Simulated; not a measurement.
# Y2Cl6, r2SCAN: a self-consistent calculation at fixed positions

Program: an electronic-structure code (development build), plane waves with its own PAW datasets. The cell is a known structure type with other elements put in, at an estimated volume, with no exact symmetry. It was generated, and needn't be a real material.

## Input

Lengths are in Å, energies in eV and positions fractional. Keys for the starting density, mixing and convergence are left out.

```yaml
crystal:
  lattice:
    - [6.63396856, -0.03305348, 0.0422869]
    - [-3.34560897, 5.84558682, 0.04283401]
    - [-3.28999388, 2.02336889, 5.8654844]
  atoms:
    - { symbol: "Y", position: [0.984534, 0.982444, 0.008097] }
    - { symbol: "Y", position: [0.508787, 0.50671, 0.500227] }
    - { symbol: Cl, position: [0.149038, 0.65063, 0.265145] }
    - { symbol: Cl, position: [0.381746, 0.277708, 0.257695] }
    - { symbol: Cl, position: [0.745685, 0.847687, 0.272609] }
    - { symbol: Cl, position: [0.853111, 0.332826, 0.771325] }
    - { symbol: Cl, position: [0.654943, 0.729562, 0.76595] }
    - { symbol: Cl, position: [0.256333, 0.146648, 0.738579] }
kpoints:
  mp_grid: { grid: [4, 4, 3], shift: [0.5, 0.5, 0.0] }
magnetization:
  spin_polarized: false
scf:
  occupations: { method: fermi_dirac }
  lower_state_search: "off"
hamiltonian:
  pseudopotentials: { kind: paw }
  xc: r2scan
basis:
  ecutwfc: 500
```

## Result

- Free energy: -14239.9947 eV per cell, -1779.9993 eV per atom (its zero depends on the PAW datasets)
- Energy extrapolated to zero smearing: -14239.9947 eV per cell
- Valence electrons: 64
- k-points at the start of the run: 24
- Spin: not polarised

Electrons near each atom are the smooth valence density's integral over a sphere (radii in Å: Y 1.40, Cl 1.28). The spheres may overlap, only waves up to 11 Å⁻¹ are summed, and the values aren't ionic charges.

| Atom | Electrons |
|---|---|
| Y 1 | 8.93 |
| Y 2 | 9.14 |
| Cl 3 | 6.35 |
| Cl 4 | 6.32 |
| Cl 5 | 6.40 |
| Cl 6 | 6.35 |
| Cl 7 | 6.35 |
| Cl 8 | 6.33 |

Long-wave Fourier components of the smooth valence density, as its integral over the cell times exp(-iG·r), in electrons:

| h k l | d, Å | Re | Im |
|---|---|---|---|
| 0 0 1 | 5.864 | -0.79 | -0.39 |
| 1 -1 -1 | 5.500 | -1.14 | 0.23 |
| 0 1 0 | 5.496 | -1.27 | 1.02 |
| 1 0 0 | 5.493 | -1.07 | 2.02 |
| 0 1 1 | 4.908 | 21.7 | 0.54 |
| 1 -1 0 | 4.837 | 22.2 | -0.64 |
| 1 0 -1 | 4.760 | 21.1 | 1.00 |
| 1 0 1 | 3.529 | 7.51 | 1.71 |
| 1 -1 -2 | 3.502 | 8.06 | 1.25 |
| 0 1 -1 | 3.474 | 5.78 | -0.46 |
| 1 -2 -1 | 3.367 | -1.38 | -0.35 |
| 1 1 0 | 3.338 | 2.46 | 1.45 |
| 2 -1 -1 | 3.317 | 1.97 | -0.23 |
| 0 1 2 | 3.042 | -0.60 | -0.30 |

This state isn't known to be the ground state.
